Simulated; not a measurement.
# TiI2, a composed functional: a self-consistent calculation at fixed positions

Program: an electronic-structure code (development build), plane waves with its own PAW datasets. The cell is a known structure type with other elements put in, at an estimated volume. It was generated, and needn't be a real material.

## Input

Lengths are in Å, energies in eV and positions fractional. Keys for the starting density, mixing and convergence are left out.

```yaml
crystal:
  lattice:
    - [2.06094557, 3.56966096, 0.0]
    - [-2.06094557, 3.56966096, 0.0]
    - [0.0, 0.0, 6.66165364]
  atoms:
    - { symbol: Ti, position: [0.0, 0.0, 0.0], spin: 1.0 }
    - { symbol: I, position: [0.3333, 0.3334, 0.2492] }
    - { symbol: I, position: [0.6667, 0.6666, 0.7508] }
kpoints:
  mp_grid: { grid: [5, 5, 3], shift: [0, 0, 0] }
magnetization:
  spin_polarized: true
scf:
  occupations: { method: fermi_dirac }
hamiltonian:
  pseudopotentials: { kind: paw }
  xc: { exchange: pbesol, correlation: pbesol, exx: { coeff: 0.147 } }
basis:
  ecutwfc: 420
```

## Result

- Free energy: -17376.1165 eV per cell, -5792.0388 eV per atom (its zero depends on the PAW datasets)
- Energy extrapolated to zero smearing: -17376.1164 eV per cell
- Valence electrons: 46
- k-points at the start of the run: 24
- Spin: collinear
- Total spin moment of the cell: about 2.0 μB

Electrons near each atom are the smooth valence density's integral over a sphere (radii in Å: Ti 1.40, I 1.40). The spheres may overlap, only waves up to 11 Å⁻¹ are summed, and the values aren't ionic charges. The spin moments are the program's own, from other spheres that don't overlap.

| Atom | Electrons | Spin moment, μB |
|---|---|---|
| Ti 1 | 10.66 | 1.66 |
| I 2 | 15.16 | -0.01 |
| I 3 | 15.16 | -0.01 |

Long-wave Fourier components of the smooth valence density, as its integral over the cell times exp(-iG·r), in electrons:

| h k l | d, Å | Re | Im |
|---|---|---|---|
| 0 0 1 | 6.662 | 10.7 | 0.00 |
| 0 1 0 | 3.570 | -3.39 | 0.00 |
| 1 0 0 | 3.570 | -3.38 | 0.00 |
| 1 1 0 | 3.570 | -3.38 | 0.00 |
| 0 0 2 | 3.331 | -14.1 | 0.00 |
| 0 1 1 | 3.146 | -10.7 | 0.00 |
| 0 1 -1 | 3.146 | 25.7 | 0.00 |
| 1 0 1 | 3.146 | -10.8 | 0.00 |
| 1 0 -1 | 3.146 | 25.7 | 0.00 |
| 1 1 1 | 3.146 | 25.7 | 0.00 |
| 1 1 -1 | 3.146 | -10.8 | 0.00 |
| 0 1 2 | 2.435 | 14.2 | 0.00 |
| 0 1 -2 | 2.435 | 14.5 | 0.00 |
| 1 0 2 | 2.435 | 14.2 | 0.00 |

This state isn't known to be the ground state.
